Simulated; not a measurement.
# I, r2SCAN: a self-consistent calculation at fixed positions

Program: an electronic-structure code (development build), plane waves with its own PAW datasets. The system is an isolated atom, molecule or cluster in a periodic box.

## Input

Lengths are in Å, energies in eV and positions fractional. Keys for the starting density, mixing and convergence are left out.

```yaml
crystal:
  lattice:
    - [9.977102, 0.0, 0.0]
    - [0.0, 10.17274, 0.0]
    - [0.0, 0.0, 9.628052]
  atoms:
    - { symbol: I, position: [0.5, 0.5, 0.5], spin: 1.0 }
kpoints:
  mp_grid: { grid: [1, 1, 1], shift: [0.0, 0.0, 0.0] }
magnetization:
  spin_polarized: true
scf:
  occupations: { method: cold, width: 0.0145 }
hamiltonian:
  pseudopotentials: { kind: paw }
  xc: r2scan
basis:
  ecutwfc: 500
```

## Result

- Free energy: -7526.7665 eV per cell, -7526.7665 eV per atom (its zero depends on the PAW datasets)
- Energy extrapolated to zero smearing: -7526.7665 eV per cell
- Valence electrons: 17
- k-points at the start of the run: 1 (the crystal's symmetry wasn't imposed)
- Spin: collinear
- Total spin moment of the cell: about 1.0 μB

Electrons near each atom are the smooth valence density's integral over a sphere (radii in Å: I 1.40). The spheres may overlap, only waves up to 11 Å⁻¹ are summed, and the values aren't ionic charges. The spin moments are the program's own, from other spheres that don't overlap.

| Atom | Electrons | Spin moment, μB |
|---|---|---|
| I 1 | 14.88 | 1.00 |

Long-wave Fourier components of the smooth valence density, as its integral over the cell times exp(-iG·r), in electrons:

| h k l | d, Å | Re | Im |
|---|---|---|---|
| 0 1 0 | 10.173 | -16.0 | 0.00 |
| 1 0 0 | 9.977 | -16.1 | 0.00 |
| 0 0 1 | 9.628 | -16.0 | 0.00 |
| 1 1 0 | 7.123 | 15.2 | 0.00 |
| 1 -1 0 | 7.123 | 15.2 | 0.00 |
| 0 1 1 | 6.993 | 15.1 | 0.00 |
| 0 1 -1 | 6.993 | 15.1 | 0.00 |
| 1 0 1 | 6.928 | 15.3 | 0.00 |
| 1 0 -1 | 6.928 | 15.1 | 0.00 |
| 1 1 1 | 5.726 | -14.5 | 0.00 |
| 1 1 -1 | 5.726 | -14.3 | 0.00 |
| 1 -1 1 | 5.726 | -14.5 | 0.00 |
| 1 -1 -1 | 5.726 | -14.3 | 0.00 |
| 0 2 0 | 5.086 | 13.7 | 0.00 |

This state isn't known to be the ground state.
